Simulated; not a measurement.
# BiSb, PBEsol: a self-consistent calculation at fixed positions

Program: an electronic-structure code (development build), plane waves with its own PAW datasets. The cell is a known structure type with other elements put in, then strained and with its atoms displaced. It was generated, and needn't be a real material.

## Input

Lengths are in Å, energies in eV and positions fractional. Keys for the starting density, mixing and convergence are left out.

```yaml
crystal:
  lattice:
    - [5.795043, -0.001852, -0.006146]
    - [-0.000962, 3.011152, 0.001133]
    - [-0.003354, 0.00119, 3.157044]
  atoms:
    - { symbol: Bi, position: [0.998504, 0.982269, 0.970045] }
    - { symbol: Sb, position: [0.499839, 0.973407, 0.249787] }
kpoints:
  mp_grid: { grid: [3, 6, 6], shift: [0.5, 0.0, 0.5] }
magnetization:
  spin_polarized: false
scf:
  occupations: { method: fermi_dirac, width: 0.1141 }
  lower_state_search: "off"
hamiltonian:
  pseudopotentials: { kind: paw }
  xc: pbesol
basis:
  ecutwfc: 420
```

## Result

- Free energy: -18649.8014 eV per cell, -9324.9007 eV per atom (its zero depends on the PAW datasets)
- Energy extrapolated to zero smearing: -18649.7743 eV per cell
- Valence electrons: 30
- k-points at the start of the run: 54
- Spin: not polarised

Electrons near each atom are the smooth valence density's integral over a sphere (radii in Å: Bi 1.40, Sb 1.40). The spheres may overlap, only waves up to 11 Å⁻¹ are summed, and the values aren't ionic charges.

| Atom | Electrons |
|---|---|
| Bi 1 | 12.92 |
| Sb 2 | 13.09 |

Long-wave Fourier components of the smooth valence density, as its integral over the cell times exp(-iG·r), in electrons:

| h k l | d, Å | Re | Im |
|---|---|---|---|
| 1 0 0 | 5.795 | -0.38 | 0.10 |
| 0 0 1 | 3.157 | 8.17 | -7.67 |
| 0 1 0 | 3.011 | 16.6 | 2.35 |
| 2 0 0 | 2.897 | 16.2 | 0.16 |
| 1 0 -1 | 2.775 | 7.09 | -9.55 |
| 1 0 1 | 2.770 | 7.04 | 9.67 |
| 1 -1 0 | 2.673 | -1.04 | 0.62 |
| 1 1 0 | 2.671 | -1.05 | -0.51 |
| 0 1 1 | 2.180 | 5.94 | -4.87 |
| 0 1 -1 | 2.178 | 4.00 | 5.98 |
| 2 0 -1 | 2.137 | 4.83 | 5.46 |
| 2 0 1 | 2.132 | 4.80 | -5.26 |
| 2 -1 0 | 2.088 | 10.7 | -1.44 |
| 2 1 0 | 2.087 | 10.7 | 1.64 |

This state isn't known to be the ground state.
